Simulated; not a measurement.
# Rh3Hf, a composed functional: a self-consistent calculation at fixed positions

Program: an electronic-structure code (development build), plane waves with its own PAW datasets. The cell is a known structure type with other elements put in, at an estimated volume. It was generated, and needn't be a real material.

## Input

Lengths are in Å, energies in eV and positions fractional. Keys for the starting density, mixing and convergence are left out.

```yaml
crystal:
  lattice:
    - [3.932924, 0.0, 0.0]
    - [0.0, 3.932924, 0.0]
    - [0.0, 0.0, 3.932924]
  atoms:
    - { symbol: Rh, position: [0.0, 0.5, 0.5] }
    - { symbol: Rh, position: [0.5, 0.0, 0.5] }
    - { symbol: Rh, position: [0.5, 0.5, 0.0] }
    - { symbol: Hf, position: [0.0, 0.0, 0.0] }
kpoints:
  mp_grid: { grid: [5, 5, 5], shift: [0.0, 0.0, 0.0] }
magnetization:
  spin_polarized: false
scf:
  occupations: { method: fermi_dirac }
  lower_state_search: "off"
hamiltonian:
  pseudopotentials: { kind: paw }
  xc: { exchange: pbe, correlation: lda }
basis:
  ecutwfc: 420
```

## Result

- Free energy: -35167.3825 eV per cell, -8791.8456 eV per atom (its zero depends on the PAW datasets)
- Energy extrapolated to zero smearing: -35167.3179 eV per cell
- Valence electrons: 77
- k-points at the start of the run: 10
- Spin: not polarised

Electrons near each atom are the smooth valence density's integral over a sphere (radii in Å: Rh 1.40, Hf 1.40). The spheres may overlap, only waves up to 11 Å⁻¹ are summed, and the values aren't ionic charges.

| Atom | Electrons |
|---|---|
| Rh 1 | 16.45 |
| Rh 2 | 16.45 |
| Rh 3 | 16.45 |
| Hf 4 | 24.19 |

Long-wave Fourier components of the smooth valence density, as its integral over the cell times exp(-iG·r), in electrons:

| h k l | d, Å | Re | Im |
|---|---|---|---|
| 0 0 1 | 3.933 | 7.29 | 0.00 |
| 0 1 0 | 3.933 | 7.29 | 0.00 |
| 1 0 0 | 3.933 | 7.29 | 0.00 |
| 0 1 1 | 2.781 | 6.46 | 0.00 |
| 0 1 -1 | 2.781 | 6.46 | 0.00 |
| 1 0 1 | 2.781 | 6.46 | 0.00 |
| 1 0 -1 | 2.781 | 6.46 | 0.00 |
| 1 1 0 | 2.781 | 6.46 | 0.00 |
| 1 -1 0 | 2.781 | 6.46 | 0.00 |
| 1 1 1 | 2.271 | 37.9 | 0.00 |
| 1 1 -1 | 2.271 | 37.9 | 0.00 |
| 1 -1 1 | 2.271 | 37.9 | 0.00 |
| 1 -1 -1 | 2.271 | 37.9 | 0.00 |
| 0 0 2 | 1.966 | 31.4 | 0.00 |

This state isn't known to be the ground state.
